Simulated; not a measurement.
# Al4O6, a composed functional: a self-consistent calculation at fixed positions

Program: an electronic-structure code (development build), plane waves with its own PAW datasets. The cell is strained, with displaced atoms. It was generated, and needn't be a real material.

## Input

Lengths are in Å, energies in eV and positions fractional. Keys for the starting density, mixing and convergence are left out.

```yaml
crystal:
  lattice:
    - [2.377058, 4.068427, 0.045188]
    - [-2.43288, 4.100656, -0.012382]
    - [0.070987, -2.705795, 4.361059]
  atoms:
    - { symbol: Al, position: [0.345997, 0.359353, 0.049932] }
    - { symbol: Al, position: [0.160114, 0.145734, 0.462091] }
    - { symbol: Al, position: [0.652472, 0.637024, 0.931391] }
    - { symbol: Al, position: [0.850071, 0.85816, 0.543681] }
    - { symbol: O, position: [0.524767, 0.966337, 0.756246] }
    - { symbol: O, position: [0.253866, 0.549414, 0.744615] }
    - { symbol: O, position: [0.942488, 0.238538, 0.751599] }
    - { symbol: O, position: [0.460433, 0.040589, 0.258373] }
    - { symbol: O, position: [0.731312, 0.434147, 0.252637] }
    - { symbol: O, position: [0.049589, 0.734099, 0.231825] }
kpoints:
  mp_grid: { grid: [5, 5, 4], shift: [0.5, 0.5, 0.0] }
magnetization:
  spin_polarized: false
scf:
  occupations: { method: fermi_dirac, width: 0.0213 }
  lower_state_search: "off"
hamiltonian:
  pseudopotentials: { kind: paw }
  xc: { exchange: r2scan, correlation: pbesol }
basis:
  ecutwfc: 500
```

## Result

- Free energy: -5607.1358 eV per cell, -560.7136 eV per atom (its zero depends on the PAW datasets)
- Energy extrapolated to zero smearing: -5607.1358 eV per cell
- Valence electrons: 48
- k-points at the start of the run: 51
- Spin: not polarised

Electrons near each atom are the smooth valence density's integral over a sphere (radii in Å: Al 1.40, O 0.95). The spheres may overlap, only waves up to 11 Å⁻¹ are summed, and the values aren't ionic charges.

| Atom | Electrons |
|---|---|
| Al 1 | 4.26 |
| Al 2 | 3.82 |
| Al 3 | 3.80 |
| Al 4 | 3.77 |
| O 5 | 5.99 |
| O 6 | 5.96 |
| O 7 | 6.01 |
| O 8 | 5.96 |
| O 9 | 5.93 |
| O 10 | 5.98 |

Long-wave Fourier components of the smooth valence density, as its integral over the cell times exp(-iG·r), in electrons:

| h k l | d, Å | Re | Im |
|---|---|---|---|
| 0 0 1 | 4.371 | 0.24 | 0.15 |
| 1 0 0 | 3.958 | -1.19 | -0.31 |
| 0 1 0 | 3.954 | 0.23 | -0.81 |
| 1 1 -1 | 3.890 | -0.68 | 0.28 |
| 0 1 -1 | 3.545 | -5.07 | -0.11 |
| 1 1 0 | 3.479 | -3.44 | 0.54 |
| 1 0 -1 | 3.450 | -4.77 | -0.28 |
| 1 0 1 | 2.596 | 3.91 | 0.29 |
| 0 1 1 | 2.556 | 2.95 | 1.12 |
| 1 1 -2 | 2.546 | 0.35 | 0.69 |
| 1 -1 0 | 2.404 | -11.5 | -0.29 |
| 1 2 -1 | 2.383 | -9.51 | -1.27 |
| 2 1 -1 | 2.356 | -10.5 | -1.23 |
| 0 1 -2 | 2.237 | -1.16 | -0.26 |

This state isn't known to be the ground state.
